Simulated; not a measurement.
# Cs2Sm2Mn2Se6, r2SCAN: a self-consistent calculation at fixed positions

Program: an electronic-structure code (development build), plane waves with its own PAW datasets. The cell is a slab in vacuum. It was generated, and needn't be a real material.

## Input

Lengths are in Å, energies in eV and positions fractional. Keys for the starting density, mixing and convergence are left out.

```yaml
crystal:
  lattice:
    - [7.681026, 0.0, 0.0]
    - [-0.026402, 11.295864, 0.0]
    - [0.0, 0.0, 20.11376796]
  atoms:
    - { symbol: Cs, position: [0.603186, 0.781577, 0.51125743], spin: 0.0 }
    - { symbol: Cs, position: [0.513852, 0.256146, 0.42259611], spin: 0.0 }
    - { symbol: Sm, position: [0.13616, 0.020926, 0.56732691], spin: 5.0 }
    - { symbol: Sm, position: [0.122188, 0.524449, 0.55708886], spin: 5.0 }
    - { symbol: Mn, position: [0.10837, 0.784961, 0.46603133], spin: 4.5 }
    - { symbol: Mn, position: [0.946788, 0.250867, 0.48045226], spin: 4.5 }
    - { symbol: Se, position: [0.250642, 0.937663, 0.4388073], spin: 0.0 }
    - { symbol: Se, position: [0.851235, 0.454015, 0.47771058], spin: 0.0 }
    - { symbol: Se, position: [0.85624, 0.07859, 0.49240813], spin: 0.0 }
    - { symbol: Se, position: [0.28558, 0.556762, 0.44870406], spin: 0.0 }
    - { symbol: Se, position: [0.008467, 0.770062, 0.5774039], spin: 0.0 }
    - { symbol: Se, position: [0.214801, 0.272742, 0.54703702], spin: 0.0 }
kpoints:
  mp_grid: { grid: [3, 2, 1], shift: [0.5, 0.5, 0.0] }
magnetization:
  spin_polarized: true
scf:
  occupations: { method: fermi_dirac }
  lower_state_search: "off"
hamiltonian:
  pseudopotentials: { kind: paw }
  xc: r2scan
efield:
  axis: 3
  dipole_correction: true
basis:
  ecutwfc: 500
```

## Result

- Free energy: -68576.5081 eV per cell, -5714.7090 eV per atom (its zero depends on the PAW datasets)
- Energy extrapolated to zero smearing: -68576.4353 eV per cell
- Valence electrons: 176
- k-points at the start of the run: 3
- Spin: collinear
- Total spin moment of the cell: about 20.0 μB

Electrons near each atom are the smooth valence density's integral over a sphere (radii in Å: Cs 1.40, Sm 1.40, Mn 1.40, Se 1.40). The spheres may overlap, only waves up to 11 Å⁻¹ are summed, and the values aren't ionic charges. The spin moments are the program's own, from other spheres that don't overlap.

| Atom | Electrons | Spin moment, μB |
|---|---|---|
| Cs 1 | 6.69 | 0.00 |
| Cs 2 | 6.68 | 0.01 |
| Sm 3 | 13.72 | 5.51 |
| Sm 4 | 13.80 | 5.31 |
| Mn 5 | 14.33 | 3.77 |
| Mn 6 | 14.51 | 3.59 |
| Se 7 | 15.29 | -0.01 |
| Se 8 | 15.08 | -0.10 |
| Se 9 | 15.39 | -0.03 |
| Se 10 | 15.05 | -0.13 |
| Se 11 | 15.17 | -0.01 |
| Se 12 | 15.14 | -0.03 |

Long-wave Fourier components of the smooth valence density, as its integral over the cell times exp(-iG·r), in electrons:

| h k l | d, Å | Re | Im |
|---|---|---|---|
| 0 0 1 | 20.114 | -165 | 1.49 |
| 0 1 0 | 11.296 | 2.56 | -0.53 |
| 0 0 2 | 10.057 | 136 | -1.45 |
| 0 1 1 | 9.849 | -4.48 | 3.06 |
| 0 1 -1 | 9.849 | 0.79 | 0.28 |
| 1 0 0 | 7.681 | 63.7 | -40.9 |
| 0 1 2 | 7.511 | 3.42 | -7.18 |
| 0 1 -2 | 7.511 | -3.40 | -2.39 |
| 1 0 1 | 7.176 | -57.6 | 50.1 |
| 1 0 -1 | 7.176 | -63.1 | 22.8 |
| 0 0 3 | 6.705 | -95.7 | -1.08 |
| 1 -1 0 | 6.359 | -10.9 | -3.99 |
| 1 1 0 | 6.345 | 20.2 | 1.39 |
| 1 0 2 | 6.104 | 46.3 | -46.9 |

This state isn't known to be the ground state. An open f shell has many self-consistent states, and a run often ends in a higher one.
